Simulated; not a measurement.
# Cu4O6Ag4, a composed functional: a self-consistent calculation at fixed positions

Program: an electronic-structure code (development build), plane waves with its own PAW datasets. The cell is a slab in vacuum. It was generated, and needn't be a real material.

## Input

Lengths are in Å, energies in eV and positions fractional. Keys for the starting density, mixing and convergence are left out.

```yaml
crystal:
  lattice:
    - [6.81647, 0.0, 0.0]
    - [2.595287, 5.307249, 0.0]
    - [0.0, 0.0, 17.568139]
  atoms:
    - { symbol: Cu, position: [0.113627, 0.442393, 0.065895] }
    - { symbol: Cu, position: [0.844224, 0.308687, 0.210617] }
    - { symbol: Cu, position: [0.104443, 0.968176, 0.067667] }
    - { symbol: Cu, position: [0.615922, 0.399854, 0.052287] }
    - { symbol: O, position: [0.15226, 0.208531, 0.270576] }
    - { symbol: O, position: [0.271873, 0.111756, 0.039174] }
    - { symbol: O, position: [0.539515, 0.517077, 0.178786] }
    - { symbol: O, position: [0.969123, 0.749736, 0.111211] }
    - { symbol: Ag, position: [0.378756, 0.818795, 0.21245] }
    - { symbol: Ag, position: [0.627336, 0.959099, 0.063878] }
    - { symbol: Ag, position: [0.365654, 0.311562, 0.212316] }
    - { symbol: Ag, position: [0.863754, 0.850861, 0.217714] }
    - { symbol: O, position: [0.261826, 0.573846, 0.031586] }
    - { symbol: O, position: [0.960193, 0.300816, 0.116767] }
kpoints:
  mp_grid: { grid: [3, 4, 1], shift: [0.0, 0.0, 0.0] }
magnetization:
  spin_polarized: false
scf:
  occupations: { method: fermi_dirac }
  lower_state_search: "off"
hamiltonian:
  pseudopotentials: { kind: paw }
  xc: { exchange: { slater: 0.59, b88: 0.41 }, correlation: lyp }
basis:
  ecutwfc: 420
```

## Result

- Free energy: -59542.2239 eV per cell, -4253.0160 eV per atom (its zero depends on the PAW datasets)
- Energy extrapolated to zero smearing: -59542.1280 eV per cell
- Valence electrons: 188
- k-points at the start of the run: 7
- Spin: not polarised

Electrons near each atom are the smooth valence density's integral over a sphere (radii in Å: Cu 1.40, O 0.95, Ag 1.40). The spheres may overlap, only waves up to 11 Å⁻¹ are summed, and the values aren't ionic charges.

| Atom | Electrons |
|---|---|
| Cu 1 | 20.43 |
| Cu 2 | 18.79 |
| Cu 3 | 19.06 |
| Cu 4 | 18.08 |
| O 5 | 5.40 |
| O 6 | 5.61 |
| O 7 | 5.73 |
| O 8 | 5.62 |
| Ag 9 | 18.52 |
| Ag 10 | 17.91 |
| Ag 11 | 18.05 |
| Ag 12 | 18.00 |
| O 13 | 5.62 |
| O 14 | 5.62 |

Long-wave Fourier components of the smooth valence density, as its integral over the cell times exp(-iG·r), in electrons:

| h k l | d, Å | Re | Im |
|---|---|---|---|
| 0 0 1 | 17.568 | 109 | -123 |
| 0 0 2 | 8.784 | -10.4 | -103 |
| 1 0 0 | 6.123 | 7.09 | -7.55 |
| 0 0 3 | 5.856 | -17.6 | -21.0 |
| 1 0 1 | 5.782 | 3.14 | -10.4 |
| 1 0 -1 | 5.782 | 6.58 | -0.51 |
| 1 1 0 | 5.335 | 5.51 | 1.07 |
| 0 1 0 | 5.307 | 0.56 | -17.4 |
| 1 1 1 | 5.105 | 1.31 | 1.44 |
| 1 1 -1 | 5.105 | 7.14 | 8.94 |
| 0 1 1 | 5.080 | -12.6 | -11.0 |
| 0 1 -1 | 5.080 | 8.82 | -7.47 |
| 1 0 2 | 5.023 | 2.52 | -13.4 |
| 1 0 -2 | 5.023 | 1.84 | 0.84 |

This state isn't known to be the ground state.
